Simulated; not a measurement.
# S4, a composed functional: a self-consistent calculation at fixed positions

Program: an electronic-structure code (development build), plane waves with its own PAW datasets. The cell is a known structure type with other elements put in, then strained and with its atoms displaced. It was generated, and needn't be a real material.

## Input

Lengths are in Å, energies in eV and positions fractional. Keys for the starting density, mixing and convergence are left out.

```yaml
crystal:
  lattice:
    - [3.891425, 0.002383, 0.053701]
    - [-1.943649, 3.362617, 0.01558]
    - [0.085991, 0.078455, 6.124492]
  atoms:
    - { symbol: S, position: [0.591358, 0.306673, 0.956884] }
    - { symbol: S, position: [0.321669, 0.639652, 0.536663] }
    - { symbol: S, position: [0.696108, 0.351324, 0.399574] }
    - { symbol: S, position: [0.293015, 0.657947, 0.885496] }
kpoints:
  mp_grid: { grid: [5, 5, 3], shift: [0.5, 0.5, 0.0] }
magnetization:
  spin_polarized: false
scf:
  occupations: { method: cold, width: 0.0612 }
  lower_state_search: "off"
hamiltonian:
  pseudopotentials: { kind: paw }
  xc: { exchange: r2scan, correlation: pbe }
basis:
  ecutwfc: 500
```

## Result

- Free energy: -3617.9953 eV per cell, -904.4988 eV per atom (its zero depends on the PAW datasets)
- Energy extrapolated to zero smearing: -3617.9951 eV per cell
- Valence electrons: 24
- k-points at the start of the run: 38
- Spin: not polarised

Electrons near each atom are the smooth valence density's integral over a sphere (radii in Å: S 1.32). The spheres may overlap, only waves up to 11 Å⁻¹ are summed, and the values aren't ionic charges.

| Atom | Electrons |
|---|---|
| S 1 | 5.36 |
| S 2 | 5.34 |
| S 3 | 5.20 |
| S 4 | 5.49 |

Long-wave Fourier components of the smooth valence density, as its integral over the cell times exp(-iG·r), in electrons:

| h k l | d, Å | Re | Im |
|---|---|---|---|
| 0 0 1 | 6.121 | -0.35 | 2.67 |
| 1 0 0 | 3.369 | -5.66 | -0.99 |
| 1 -1 0 | 3.366 | -5.58 | -0.62 |
| 0 1 0 | 3.363 | -6.37 | -0.58 |
| 0 0 2 | 3.061 | 5.64 | 5.17 |
| 1 0 1 | 2.998 | 2.30 | -1.12 |
| 0 1 1 | 2.980 | -1.40 | -1.52 |
| 1 -1 1 | 2.964 | -1.88 | -2.09 |
| 1 -1 -1 | 2.936 | 2.60 | -0.84 |
| 0 1 -1 | 2.916 | 3.05 | -0.30 |
| 1 0 -1 | 2.906 | -3.81 | 0.54 |
| 1 0 2 | 2.308 | -2.68 | -1.46 |
| 0 1 2 | 2.293 | -0.55 | -1.67 |
| 1 -1 2 | 2.277 | 0.17 | -1.68 |

This state isn't known to be the ground state.
